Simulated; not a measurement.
# Re2Fe2Cl5F, PBE: a self-consistent calculation at fixed positions

Program: an electronic-structure code (development build), plane waves with its own PAW datasets. The cell is a crystal's, with a point defect. It was generated, and needn't be a real material.

## Input

Lengths are in Å, energies in eV and positions fractional. Keys for the starting density, mixing and convergence are left out.

```yaml
crystal:
  lattice:
    - [6.43089, 0.039249, -0.011049]
    - [-3.181454, 5.458718, 0.01298]
    - [-0.008699, 0.006777, 4.949375]
  atoms:
    - { symbol: Re, position: [0.328769, 0.658384, 0.231632] }
    - { symbol: Re, position: [0.667039, 0.334864, 0.745015] }
    - { symbol: Fe, position: [0.990021, 0.991453, 0.978701] }
    - { symbol: Fe, position: [0.005246, 0.997453, 0.496887] }
    - { symbol: Cl, position: [0.173906, 0.340521, 0.736065] }
    - { symbol: Cl, position: [0.660015, 0.836274, 0.736383] }
    - { symbol: F, position: [0.167063, 0.828701, 0.744924] }
    - { symbol: Cl, position: [0.830892, 0.668627, 0.251107] }
    - { symbol: Cl, position: [0.334363, 0.174424, 0.230966] }
    - { symbol: Cl, position: [0.823195, 0.168149, 0.246233] }
kpoints:
  mp_grid: { grid: [3, 4, 4], shift: [0.0, 0.0, 0.0] }
magnetization:
  spin_polarized: false
scf:
  occupations: { method: tetrahedron }
  lower_state_search: "off"
hamiltonian:
  pseudopotentials: { kind: paw }
  xc: pbe
basis:
  ecutwfc: 420
```

## Result

- Free energy: -36888.5506 eV per cell, -3688.8551 eV per atom (its zero depends on the PAW datasets)
- Valence electrons: 104
- k-points at the start of the run: 26
- Spin: not polarised

Electrons near each atom are the smooth valence density's integral over a sphere (radii in Å: Re 1.40, Fe 1.40, Cl 1.28, F 0.96). The spheres may overlap, only waves up to 11 Å⁻¹ are summed, and the values aren't ionic charges.

| Atom | Electrons |
|---|---|
| Re 1 | 12.94 |
| Re 2 | 12.97 |
| Fe 3 | 16.27 |
| Fe 4 | 16.32 |
| Cl 5 | 6.29 |
| Cl 6 | 6.30 |
| F 7 | 6.61 |
| Cl 8 | 6.33 |
| Cl 9 | 6.27 |
| Cl 10 | 6.25 |

Long-wave Fourier components of the smooth valence density, as its integral over the cell times exp(-iG·r), in electrons:

| h k l | d, Å | Re | Im |
|---|---|---|---|
| 1 0 0 | 5.576 | 21.8 | -0.50 |
| 1 -1 0 | 5.516 | 21.3 | -0.96 |
| 0 1 0 | 5.478 | 21.2 | 1.54 |
| 0 0 1 | 4.949 | 0.46 | 2.72 |
| 1 0 -1 | 3.704 | 7.06 | -2.18 |
| 1 0 1 | 3.699 | -8.68 | 1.68 |
| 1 -1 -1 | 3.692 | -11.3 | 1.13 |
| 0 1 1 | 3.678 | 6.99 | 3.42 |
| 1 -1 1 | 3.676 | 10.2 | 1.20 |
| 0 1 -1 | 3.667 | -7.70 | -1.55 |
| 2 -1 0 | 3.215 | 31.7 | -0.81 |
| 1 1 0 | 3.192 | 35.3 | 2.58 |
| 1 -2 0 | 3.159 | 31.3 | -1.39 |
| 2 0 0 | 2.788 | 3.18 | -1.60 |

This state isn't known to be the ground state.
